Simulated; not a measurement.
# Ba6Sn2O2Ge, PBE: a self-consistent calculation at fixed positions

Program: an electronic-structure code (development build), plane waves with its own PAW datasets. The cell is a crystal's, with a point defect. It was generated, and needn't be a real material.

## Input

Lengths are in Å, energies in eV and positions fractional. Keys for the starting density, mixing and convergence are left out.

```yaml
crystal:
  lattice:
    - [-0.161754, 7.937432, -0.086625]
    - [7.933332, -0.161754, 0.036616]
    - [3.859897, 3.949095, -5.544149]
  atoms:
    - { symbol: Ba, position: [0.250506, 0.225098, 0.505803] }
    - { symbol: Ba, position: [0.754531, 0.763447, 0.493929] }
    - { symbol: Ba, position: [0.262706, 0.264945, 0.971865] }
    - { symbol: Ba, position: [0.255981, 0.741236, 0.007976] }
    - { symbol: Ba, position: [0.725582, 0.73863, 0.023408] }
    - { symbol: Ba, position: [0.771152, 0.270223, 0.963702] }
    - { symbol: Sn, position: [0.246031, 0.741822, 0.498193] }
    - { symbol: Sn, position: [0.746987, 0.253295, 0.506174] }
    - { symbol: O, position: [0.011403, 0.009612, 0.986359] }
    - { symbol: O, position: [0.505828, 0.506714, 0.999477] }
    - { symbol: Ge, position: [0.60357, 0.043314, 0.852294] }
kpoints:
  mp_grid: { grid: [3, 3, 3], shift: [0.5, 0.0, 0.0] }
magnetization:
  spin_polarized: false
scf:
  occupations: { method: fermi_dirac }
  lower_state_search: "off"
hamiltonian:
  pseudopotentials: { kind: paw }
  xc: pbe
basis:
  ecutwfc: 420
```

## Result

- Free energy: -53178.8058 eV per cell, -4834.4369 eV per atom (its zero depends on the PAW datasets)
- Energy extrapolated to zero smearing: -53178.6939 eV per cell
- Valence electrons: 114
- k-points at the start of the run: 14
- Spin: not polarised

Electrons near each atom are the smooth valence density's integral over a sphere (radii in Å: Ba 1.40, Sn 1.40, O 0.95, Ge 1.40). The spheres may overlap, only waves up to 11 Å⁻¹ are summed, and the values aren't ionic charges.

| Atom | Electrons |
|---|---|
| Ba 1 | 7.38 |
| Ba 2 | 7.37 |
| Ba 3 | 7.40 |
| Ba 4 | 7.43 |
| Ba 5 | 7.52 |
| Ba 6 | 7.42 |
| Sn 7 | 12.16 |
| Sn 8 | 12.81 |
| O 9 | 5.56 |
| O 10 | 5.57 |
| Ge 11 | 14.02 |

Long-wave Fourier components of the smooth valence density, as its integral over the cell times exp(-iG·r), in electrons:

| h k l | d, Å | Re | Im |
|---|---|---|---|
| 1 0 1 | 6.508 | -13.4 | -3.02 |
| 0 1 0 | 6.465 | 10.6 | -3.24 |
| 0 1 1 | 6.413 | 12.4 | 8.15 |
| 1 0 0 | 6.375 | -11.0 | 7.39 |
| 1 -1 0 | 5.724 | -10.1 | 5.11 |
| 0 0 1 | 5.518 | 8.89 | 12.1 |
| 1 1 1 | 5.497 | -11.0 | -2.05 |
| 1 -1 1 | 4.017 | 10.9 | -4.73 |
| 2 0 1 | 3.966 | 30.8 | -4.55 |
| 0 2 1 | 3.964 | 30.3 | 4.51 |
| 1 -1 -1 | 3.930 | 17.4 | 13.0 |
| 1 1 2 | 3.912 | 13.5 | -9.11 |
| 1 1 0 | 3.877 | 13.5 | 6.80 |
| 2 -1 1 | 3.452 | 12.7 | -1.03 |

This state isn't known to be the ground state.
